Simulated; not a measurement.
# Mn2Ba2Ge2, BLYP with spin-orbit coupling: a self-consistent calculation at fixed positions

Program: an electronic-structure code (development build), plane waves with its own PAW datasets. The cell is strained, with displaced atoms. It was generated, and needn't be a real material.

## Input

Lengths are in Å, energies in eV and positions fractional. Keys for the starting density, mixing and convergence are left out.

```yaml
crystal:
  lattice:
    - [4.486639, 0.023418, 0.018873]
    - [0.023418, 4.514986, 0.048343]
    - [0.033216, 0.085083, 7.614589]
  atoms:
    - { symbol: Mn, position: [0.987004, 0.905938, 0.954274] }
    - { symbol: Mn, position: [0.47562, 0.495706, 0.99688] }
    - { symbol: Ba, position: [0.505953, 0.98443, 0.668159] }
    - { symbol: Ba, position: [0.090925, 0.460538, 0.361655] }
    - { symbol: Ge, position: [0.50659, 0.963905, 0.177695] }
    - { symbol: Ge, position: [0.949225, 0.502364, 0.799399] }
kpoints:
  mp_grid: { grid: [4, 4, 3], shift: [0.5, 0.0, 0.0] }
magnetization:
  noncollinear: true
  spin_orbit: true
scf:
  occupations: { method: fermi_dirac }
hamiltonian:
  pseudopotentials: { kind: paw_fr }
  xc: blyp
basis:
  ecutwfc: 420
```

## Result

- Free energy: -28368.2174 eV per cell, -4728.0362 eV per atom (its zero depends on the PAW datasets)
- Energy extrapolated to zero smearing: -28368.0408 eV per cell
- Valence electrons: 78
- k-points at the start of the run: 24
- Spin: spinor wavefunctions, with every site's spin moment under 0.01 μB

Electrons near each atom are the smooth valence density's integral over a sphere (radii in Å: Mn 1.40, Ba 1.40, Ge 1.40). The spheres may overlap, only waves up to 11 Å⁻¹ are summed, and the values aren't ionic charges.

| Atom | Electrons |
|---|---|
| Mn 1 | 14.40 |
| Mn 2 | 14.27 |
| Ba 3 | 7.48 |
| Ba 4 | 7.43 |
| Ge 5 | 12.91 |
| Ge 6 | 13.19 |

Long-wave Fourier components of the smooth valence density, as its integral over the cell times exp(-iG·r), in electrons:

| h k l | d, Å | Re | Im |
|---|---|---|---|
| 0 0 1 | 7.613 | 28.1 | 5.88 |
| 0 1 0 | 4.514 | -2.24 | 8.69 |
| 1 0 0 | 4.486 | -1.43 | 0.31 |
| 0 1 1 | 3.921 | -1.63 | -1.72 |
| 1 0 1 | 3.879 | -7.71 | 17.6 |
| 1 0 -1 | 3.851 | 3.14 | -13.5 |
| 0 1 -1 | 3.846 | 0.74 | 17.4 |
| 0 0 2 | 3.807 | 2.40 | 5.22 |
| 1 1 0 | 3.199 | -7.95 | 4.78 |
| 1 -1 0 | 3.166 | -5.46 | -1.32 |
| 1 1 1 | 2.972 | 15.1 | 7.63 |
| 0 1 2 | 2.942 | -2.73 | -11.5 |
| 1 -1 -1 | 2.933 | 6.97 | -6.45 |
| 1 1 -1 | 2.926 | 14.4 | 4.06 |

A later search on this cell and these settings reached a state 278 meV per atom lower, so the state above isn't the ground state.
